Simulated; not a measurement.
# Ga4Na4Sb8K7Os, a composed functional: a self-consistent calculation at fixed positions

Program: an electronic-structure code (development build), plane waves with its own PAW datasets. The cell is a crystal's, with a point defect. It was generated, and needn't be a real material.

## Input

Lengths are in Å, energies in eV and positions fractional. Keys for the starting density, mixing and convergence are left out.

```yaml
crystal:
  lattice:
    - [3.449948, 7.722452, 10.486055]
    - [7.087554, -0.04281, -0.031923]
    - [3.512282, 7.671147, -3.478108]
  atoms:
    - { symbol: Ga, position: [0.360637, 0.515233, 0.626435] }
    - { symbol: Ga, position: [0.882114, 0.470897, 0.136103] }
    - { symbol: Ga, position: [0.132041, 0.487162, 0.86148] }
    - { symbol: Ga, position: [0.621066, 0.507354, 0.380734] }
    - { symbol: Na, position: [0.124805, 0.97059, 0.862113] }
    - { symbol: Na, position: [0.654188, 0.004106, 0.343726] }
    - { symbol: Na, position: [0.376946, 0.965746, 0.628097] }
    - { symbol: Na, position: [0.88281, 0.995658, 0.105844] }
    - { symbol: Sb, position: [0.31819, 0.541049, 0.887609] }
    - { symbol: Sb, position: [0.795433, 0.606111, 0.398198] }
    - { symbol: Sb, position: [0.206239, 0.388002, 0.648593] }
    - { symbol: Sb, position: [0.726499, 0.398544, 0.106652] }
    - { symbol: Sb, position: [0.453229, 0.825968, 0.341358] }
    - { symbol: Sb, position: [0.952108, 0.823345, 0.874037] }
    - { symbol: Sb, position: [0.054309, 0.175227, 0.137716] }
    - { symbol: Sb, position: [0.540985, 0.206122, 0.658754] }
    - { symbol: K, position: [0.410651, 0.405841, 0.263221] }
    - { symbol: K, position: [0.90375, 0.387354, 0.76609] }
    - { symbol: K, position: [0.073538, 0.564493, 0.281531] }
    - { symbol: K, position: [0.581159, 0.613255, 0.770894] }
    - { symbol: K, position: [0.338518, 0.047782, 0.97824] }
    - { symbol: K, position: [0.841841, 0.044245, 0.533853] }
    - { symbol: K, position: [0.149902, 0.905456, 0.510565] }
    - { symbol: Os, position: [0.663791, 0.946723, 0.958798] }
kpoints:
  mp_grid: { grid: [2, 3, 3], shift: [0.5, 0.5, 0.0] }
magnetization:
  spin_polarized: false
scf:
  occupations: { method: cold, width: 0.0357 }
  lower_state_search: "off"
hamiltonian:
  pseudopotentials: { kind: paw }
  xc: { exchange: { slater: 0.64, rpw86: 0.36 }, correlation: pbe }
basis:
  ecutwfc: 420
```

## Result

- Free energy: -93447.0698 eV per cell, -3893.6279 eV per atom (its zero depends on the PAW datasets)
- Energy extrapolated to zero smearing: -93447.0681 eV per cell
- Valence electrons: 287
- k-points at the start of the run: 9
- Spin: not polarised

Electrons near each atom are the smooth valence density's integral over a sphere (radii in Å: Ga 1.40, Na 1.40, Sb 1.40, K 1.40, Os 1.40). The spheres may overlap, only waves up to 11 Å⁻¹ are summed, and the values aren't ionic charges.

| Atom | Electrons |
|---|---|
| Ga 1 | 12.33 |
| Ga 2 | 12.11 |
| Ga 3 | 12.29 |
| Ga 4 | 11.92 |
| Na 5 | 8.37 |
| Na 6 | 8.32 |
| Na 7 | 8.33 |
| Na 8 | 8.43 |
| Sb 9 | 13.28 |
| Sb 10 | 13.16 |
| Sb 11 | 13.50 |
| Sb 12 | 13.19 |
| Sb 13 | 13.07 |
| Sb 14 | 13.13 |
| Sb 15 | 13.16 |
| Sb 16 | 13.04 |
| K 17 | 7.81 |
| K 18 | 7.84 |
| K 19 | 7.81 |
| K 20 | 7.81 |
| K 21 | 7.85 |
| K 22 | 7.82 |
| K 23 | 7.83 |
| Os 24 | 14.14 |

Long-wave Fourier components of the smooth valence density, as the integral over the cell of the density times exp(-iG·r), in electrons:

| h k l | d, Å | Re | Im |
|---|---|---|---|
| 1 0 0 | 12.754 | -1.26 | 6.05 |
| 0 0 1 | 8.246 | 11.8 | 10.7 |
| 1 0 1 | 7.705 | 84.1 | 2.65 |
| 0 1 0 | 6.468 | -27.3 | -0.57 |
| 1 1 1 | 6.409 | -49.7 | 3.76 |
| 2 0 0 | 6.377 | -4.23 | 2.22 |
| 1 0 -1 | 6.342 | -8.18 | 10.4 |
| 0 1 1 | 6.195 | 11.4 | -5.67 |
| 1 1 0 | 6.179 | -3.20 | 4.84 |
| 2 0 1 | 5.654 | 2.70 | -6.92 |
| 1 -1 0 | 5.431 | 3.98 | 12.9 |
| 2 1 1 | 5.351 | 2.44 | 0.28 |
| 1 -1 -1 | 4.996 | 10.9 | 3.30 |
| 2 1 0 | 4.952 | 12.1 | -5.41 |

This state isn't known to be the ground state.
